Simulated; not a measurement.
# Si2LuPt2, PBEsol: a self-consistent calculation at fixed positions

Program: an electronic-structure code (development build), plane waves with its own PAW datasets. The cell is strained, with displaced atoms. It was generated, and needn't be a real material.

## Input

Lengths are in Å, energies in eV and positions fractional. Keys for the starting density, mixing and convergence are left out.

```yaml
crystal:
  lattice:
    - [0.000938, 4.073047, 0.009565]
    - [4.10563, 0.000938, -0.029995]
    - [2.089682, 2.025386, -4.949933]
  atoms:
    - { symbol: Si, position: [0.364949, 0.340278, 0.284903] }
    - { symbol: Si, position: [0.626848, 0.625623, 0.745245] }
    - { symbol: Lu, position: [0.966409, 0.015909, 0.019322] }
    - { symbol: Pt, position: [0.774431, 0.25575, 0.493114] }
    - { symbol: Pt, position: [0.244698, 0.740385, 0.494084] }
kpoints:
  mp_grid: { grid: [5, 5, 4], shift: [0.5, 0.5, 0.0] }
magnetization:
  spin_polarized: false
scf:
  occupations: { method: cold, width: 0.0109 }
  lower_state_search: "off"
hamiltonian:
  pseudopotentials: { kind: paw }
  xc: pbesol
basis:
  ecutwfc: 420
```

## Result

- Free energy: -40626.2765 eV per cell, -8125.2553 eV per atom (its zero depends on the PAW datasets)
- Energy extrapolated to zero smearing: -40626.2764 eV per cell
- Valence electrons: 69
- k-points at the start of the run: 51
- Spin: not polarised

Electrons near each atom are the smooth valence density's integral over a sphere (radii in Å: Si 1.40, Lu 1.40, Pt 1.40). The spheres may overlap, only waves up to 11 Å⁻¹ are summed, and the values aren't ionic charges.

| Atom | Electrons |
|---|---|
| Si 1 | 4.36 |
| Si 2 | 3.91 |
| Lu 3 | 22.82 |
| Pt 4 | 17.52 |
| Pt 5 | 17.51 |

Long-wave Fourier components of the smooth valence density, as its integral over the cell times exp(-iG·r), in electrons:

| h k l | d, Å | Re | Im |
|---|---|---|---|
| 0 0 1 | 4.939 | -9.04 | -3.73 |
| 0 1 1 | 3.811 | 17.5 | -4.24 |
| 1 0 0 | 3.772 | 18.8 | 3.85 |
| 0 1 0 | 3.771 | 15.7 | -2.20 |
| 1 0 1 | 3.759 | 14.5 | 1.95 |
| 1 1 1 | 2.892 | -2.15 | 0.08 |
| 1 -1 0 | 2.891 | -3.12 | 6.50 |
| 0 1 2 | 2.587 | 14.9 | -5.41 |
| 1 0 -1 | 2.567 | 13.9 | 5.38 |
| 1 0 2 | 2.555 | 18.0 | -0.63 |
| 0 1 -1 | 2.550 | 17.3 | 0.51 |
| 1 -1 -1 | 2.510 | 31.5 | 4.38 |
| 1 1 2 | 2.503 | 32.6 | -1.44 |
| 1 1 0 | 2.488 | 32.4 | 0.81 |

This state isn't known to be the ground state.
